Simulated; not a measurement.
# Hf2Br8, PBE: a self-consistent calculation at fixed positions

Program: an electronic-structure code (development build), plane waves with its own PAW datasets. The cell is a known structure type with other elements put in, at an estimated volume. It was generated, and needn't be a real material.

## Input

Lengths are in Å, energies in eV and positions fractional. Keys for the starting density, mixing and convergence are left out.

```yaml
crystal:
  lattice:
    - [6.733292, 0.0, 0.0]
    - [0.0, 7.850719, 0.0]
    - [-2.153589, 0.0, 6.236782]
  atoms:
    - { symbol: Hf, position: [0.5, 0.33737, 0.25] }
    - { symbol: Hf, position: [0.5, 0.66263, 0.75] }
    - { symbol: Br, position: [0.2742, 0.6063, 0.0029] }
    - { symbol: Br, position: [0.7258, 0.6063, 0.4971] }
    - { symbol: Br, position: [0.7258, 0.3937, 0.9971] }
    - { symbol: Br, position: [0.2742, 0.3937, 0.5029] }
    - { symbol: Br, position: [0.2443, 0.1375, 0.0233] }
    - { symbol: Br, position: [0.7557, 0.1375, 0.4767] }
    - { symbol: Br, position: [0.7557, 0.8625, 0.9767] }
    - { symbol: Br, position: [0.2443, 0.8625, 0.5233] }
kpoints:
  mp_grid: { grid: [3, 3, 3], shift: [0.0, 0.5, 0.5] }
magnetization:
  spin_polarized: false
scf:
  occupations: { method: cold, width: 0.2791 }
  lower_state_search: "off"
hamiltonian:
  pseudopotentials: { kind: paw }
  xc: pbe
basis:
  ecutwfc: 420
```

## Result

- Free energy: -53722.1163 eV per cell, -5372.2116 eV per atom (its zero depends on the PAW datasets)
- Energy extrapolated to zero smearing: -53722.1163 eV per cell
- Valence electrons: 108
- k-points at the start of the run: 10
- Spin: not polarised

Electrons near each atom are the smooth valence density's integral over a sphere (radii in Å: Hf 1.40, Br 1.40). The spheres may overlap, only waves up to 11 Å⁻¹ are summed, and the values aren't ionic charges.

| Atom | Electrons |
|---|---|
| Hf 1 | 23.94 |
| Hf 2 | 23.94 |
| Br 3 | 6.13 |
| Br 4 | 6.13 |
| Br 5 | 6.13 |
| Br 6 | 6.13 |
| Br 7 | 6.13 |
| Br 8 | 6.13 |
| Br 9 | 6.13 |
| Br 10 | 6.13 |

Long-wave Fourier components of the smooth valence density, as the integral over the cell of the density times exp(-iG·r), in electrons:

| h k l | d, Å | Re | Im |
|---|---|---|---|
| 0 1 0 | 7.851 | -28.3 | 0.00 |
| 1 0 0 | 6.364 | -49.0 | 0.00 |
| 1 1 0 | 4.944 | 25.4 | 0.00 |
| 1 -1 0 | 4.944 | 25.4 | 0.00 |
| 0 1 1 | 4.883 | -38.9 | 0.00 |
| 0 1 -1 | 4.883 | 38.9 | 0.00 |
| 1 1 -1 | 4.464 | -38.5 | 0.00 |
| 1 -1 -1 | 4.464 | 38.5 | 0.00 |
| 0 2 0 | 3.925 | -17.1 | 0.00 |
| 1 1 1 | 3.470 | 29.8 | 0.00 |
| 1 -1 1 | 3.470 | -29.8 | 0.00 |
| 1 2 0 | 3.341 | 16.2 | 0.00 |
| 1 -2 0 | 3.341 | 16.2 | 0.00 |
| 0 2 1 | 3.322 | 30.4 | 0.00 |

This state isn't known to be the ground state.
